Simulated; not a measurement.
# O6Co2Ba2, PBE +U: a self-consistent calculation at fixed positions

Program: an electronic-structure code (development build), plane waves with its own PAW datasets. The cell matches entry 1520993 of the Crystallography Open Database, at 1.019 times its volume per atom.

## Input

Lengths are in Å, energies in eV and positions fractional. Keys for the starting density, mixing and convergence are left out.

```yaml
crystal:
  lattice:
    - [5.68060384, 0.0, 0.0]
    - [-2.84030192, 4.91954381, 0.0]
    - [0.0, 0.0, 4.78197156]
  atoms:
    - { symbol: O, position: [0.2964, 0.1482, 0.5], spin: 0.0 }
    - { symbol: O, position: [0.8518, 0.7036, 0.5], spin: 0.0 }
    - { symbol: O, position: [0.8518, 0.1482, 0.5], spin: 0.0 }
    - { symbol: Co, position: [0.0, 0.0, 0.25594], spin: 3.0 }
    - { symbol: Co, position: [0.0, 0.0, 0.74406], spin: 3.0 }
    - { symbol: Ba, position: [0.3333, 0.6667, 0.5], spin: 0.0 }
    - { symbol: Ba, position: [0.6667, 0.3333, 0.0], spin: 0.0 }
    - { symbol: O, position: [0.7036, 0.8518, 0.0], spin: 0.0 }
    - { symbol: O, position: [0.1482, 0.2964, 0.0], spin: 0.0 }
    - { symbol: O, position: [0.1482, 0.8518, 0.0], spin: 0.0 }
kpoints:
  mp_grid: { grid: [4, 4, 4], shift: [0.0, 0.0, 0.5] }
magnetization:
  spin_polarized: true
scf:
  occupations: { method: fermi_dirac, width: 0.0193 }
hamiltonian:
  pseudopotentials: { kind: paw }
  xc: pbe
  hubbard:
    projectors: atomic
    sites: [{ species: Co, l: d, u: 3.14, j: 0.83 }]
basis:
  ecutwfc: 420
```

## Result

- Free energy: -25556.2541 eV per cell, -2555.6254 eV per atom (its zero depends on the PAW datasets)
- Energy extrapolated to zero smearing: -25556.2541 eV per cell
- Valence electrons: 90
- k-points at the start of the run: 14
- Spin: collinear
- Total spin moment of the cell: about 2.0 μB

Electrons near each atom are the smooth valence density's integral over a sphere (radii in Å: O 0.95, Co 1.39, Ba 1.40). The spheres may overlap, only waves up to 11 Å⁻¹ are summed, and the values aren't ionic charges. The spin moments are the program's own, from other spheres that don't overlap.

| Atom | Electrons | Spin moment, μB |
|---|---|---|
| O 1 | 5.65 | 0.06 |
| O 2 | 5.65 | 0.06 |
| O 3 | 5.66 | 0.01 |
| Co 4 | 18.28 | 0.82 |
| Co 5 | 18.28 | 0.82 |
| Ba 6 | 7.35 | 0.00 |
| Ba 7 | 7.35 | 0.00 |
| O 8 | 5.62 | 0.04 |
| O 9 | 5.62 | 0.04 |
| O 10 | 5.63 | -0.01 |

Long-wave Fourier components of the smooth valence density, as its integral over the cell times exp(-iG·r), in electrons:

| h k l | d, Å | Re | Im |
|---|---|---|---|
| 1 -1 0 | 4.920 | 33.1 | 0.01 |
| 0 1 0 | 4.920 | 33.1 | 0.00 |
| 1 0 0 | 4.920 | 33.1 | 0.00 |
| 0 0 1 | 4.782 | -1.07 | 0.00 |
| 1 -1 1 | 3.429 | -0.99 | -1.19 |
| 1 -1 -1 | 3.429 | -0.99 | -1.19 |
| 0 1 1 | 3.429 | -0.99 | -1.15 |
| 0 1 -1 | 3.429 | -0.99 | -1.15 |
| 1 0 1 | 3.429 | -0.99 | 1.15 |
| 1 0 -1 | 3.429 | -0.99 | 1.15 |
| 2 -1 0 | 2.840 | 22.5 | 0.00 |
| 1 -2 0 | 2.840 | 22.5 | 0.00 |
| 1 1 0 | 2.840 | 22.5 | 0.00 |
| 2 -2 0 | 2.460 | 9.18 | -0.01 |

This state isn't known to be the ground state.
